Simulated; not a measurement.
# Sn2Li4Au2, a composed functional: a self-consistent calculation at fixed positions

Program: an electronic-structure code (development build), plane waves with its own PAW datasets. The cell is a slab in vacuum. It was generated, and needn't be a real material.

## Input

Lengths are in Å, energies in eV and positions fractional. Keys for the starting density, mixing and convergence are left out.

```yaml
crystal:
  lattice:
    - [4.629987, 0.0, 0.0]
    - [2.291047, 3.997284, 0.0]
    - [0.0, 0.0, 23.80361218]
  atoms:
    - { symbol: Sn, position: [0.079927, 0.204067, 0.40262852] }
    - { symbol: Sn, position: [0.379609, 0.449315, 0.57171736] }
    - { symbol: Li, position: [0.866758, 0.775158, 0.50245407] }
    - { symbol: Li, position: [0.183678, 0.007722, 0.64291134] }
    - { symbol: Li, position: [0.479039, 0.466117, 0.43701291] }
    - { symbol: Li, position: [0.7458, 0.717165, 0.60656221] }
    - { symbol: Au, position: [0.807536, 0.692649, 0.35708866] }
    - { symbol: Au, position: [0.089614, 0.120194, 0.54015867] }
kpoints:
  mp_grid: { grid: [5, 5, 1], shift: [0.0, 0.0, 0.0] }
magnetization:
  spin_polarized: false
scf:
  occupations: { method: fermi_dirac }
  lower_state_search: "off"
hamiltonian:
  pseudopotentials: { kind: paw }
  xc: { exchange: { pbe: 0.77, rpbe: 0.23 }, correlation: pbesol }
efield:
  axis: 3
  dipole_correction: true
basis:
  ecutwfc: 420
```

## Result

- Free energy: -39228.6115 eV per cell, -4903.5764 eV per atom (its zero depends on the PAW datasets)
- Energy extrapolated to zero smearing: -39228.5544 eV per cell
- Valence electrons: 78
- k-points at the start of the run: 13
- Spin: not polarised

Electrons near each atom are the smooth valence density's integral over a sphere (radii in Å: Sn 1.40, Li 1.40, Au 1.40). The spheres may overlap, only waves up to 11 Å⁻¹ are summed, and the values aren't ionic charges.

| Atom | Electrons |
|---|---|
| Sn 1 | 12.52 |
| Sn 2 | 12.40 |
| Li 3 | 2.81 |
| Li 4 | 2.63 |
| Li 5 | 2.64 |
| Li 6 | 2.75 |
| Au 7 | 17.94 |
| Au 8 | 17.95 |

Long-wave Fourier components of the smooth valence density, as its integral over the cell times exp(-iG·r), in electrons:

| h k l | d, Å | Re | Im |
|---|---|---|---|
| 0 0 1 | 23.804 | -63.7 | -8.92 |
| 0 0 2 | 11.902 | 29.8 | 7.47 |
| 0 0 3 | 7.934 | 3.46 | 6.00 |
| 0 0 4 | 5.951 | -20.1 | -23.2 |
| 0 0 5 | 4.761 | 18.1 | 32.9 |
| 1 0 0 | 4.017 | 18.8 | -4.56 |
| 0 1 0 | 3.997 | -1.58 | -5.61 |
| 1 1 0 | 3.996 | -8.58 | -14.8 |
| 0 0 6 | 3.967 | -7.57 | -30.0 |
| 1 0 1 | 3.961 | -2.83 | -0.30 |
| 1 0 -1 | 3.961 | -28.0 | 15.1 |
| 0 1 1 | 3.942 | 7.26 | 11.4 |
| 0 1 -1 | 3.942 | -7.30 | 5.67 |
| 1 1 1 | 3.941 | -0.55 | 26.5 |

This state isn't known to be the ground state.
